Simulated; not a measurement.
# Se2Eu2Ni2, PBE: a self-consistent calculation at fixed positions

Program: an electronic-structure code (development build), plane waves with its own PAW datasets. The cell is a known structure type with other elements put in, then strained and with its atoms displaced. It was generated, and needn't be a real material.

## Input

Lengths are in Å, energies in eV and positions fractional. Keys for the starting density, mixing and convergence are left out.

```yaml
crystal:
  lattice:
    - [4.237573, 0.038879, 0.133251]
    - [0.038879, 4.224648, 0.002427]
    - [0.221651, 0.004036, 7.399295]
  atoms:
    - { symbol: Se, position: [0.228265, 0.255576, 0.721311] }
    - { symbol: Se, position: [0.751052, 0.760978, 0.277932] }
    - { symbol: Eu, position: [0.262113, 0.245176, 0.143132] }
    - { symbol: Eu, position: [0.753467, 0.741706, 0.848166] }
    - { symbol: Ni, position: [0.753191, 0.243895, 0.495402] }
    - { symbol: Ni, position: [0.239592, 0.755131, 0.514078] }
kpoints:
  mp_grid: { grid: [4, 4, 3], shift: [0.5, 0.0, 0.5] }
magnetization:
  spin_polarized: false
scf:
  occupations: { method: fermi_dirac }
  lower_state_search: "off"
hamiltonian:
  pseudopotentials: { kind: paw }
  xc: pbe
basis:
  ecutwfc: 420
```

## Result

- Free energy: -40141.5109 eV per cell, -6690.2518 eV per atom (its zero depends on the PAW datasets)
- Energy extrapolated to zero smearing: -40140.6511 eV per cell
- Valence electrons: 102
- k-points at the start of the run: 24
- Spin: not polarised

Electrons near each atom are the smooth valence density's integral over a sphere (radii in Å: Se 1.40, Eu 1.40, Ni 1.38). The spheres may overlap, only waves up to 11 Å⁻¹ are summed, and the values aren't ionic charges.

| Atom | Electrons |
|---|---|
| Se 1 | 15.07 |
| Se 2 | 15.02 |
| Eu 3 | 14.74 |
| Eu 4 | 14.76 |
| Ni 5 | 17.32 |
| Ni 6 | 17.33 |

Long-wave Fourier components of the smooth valence density, as its integral over the cell times exp(-iG·r), in electrons:

| h k l | d, Å | Re | Im |
|---|---|---|---|
| 0 0 1 | 7.389 | -21.2 | 1.51 |
| 1 0 0 | 4.231 | 2.54 | 0.20 |
| 0 1 0 | 4.224 | 1.27 | -0.01 |
| 1 0 1 | 3.773 | 5.61 | 2.02 |
| 0 0 2 | 3.694 | 0.25 | -2.22 |
| 0 1 1 | 3.667 | 2.94 | -2.37 |
| 0 1 -1 | 3.667 | -5.43 | 1.59 |
| 1 0 -1 | 3.578 | -9.57 | -3.00 |
| 1 1 0 | 3.017 | -13.7 | 0.58 |
| 1 -1 0 | 2.962 | 13.3 | 0.27 |
| 1 0 2 | 2.872 | -28.3 | -0.63 |
| 1 1 1 | 2.837 | -31.4 | -0.01 |
| 1 -1 1 | 2.791 | 32.1 | -1.50 |
| 0 1 2 | 2.781 | -20.5 | -1.54 |

This state isn't known to be the ground state.
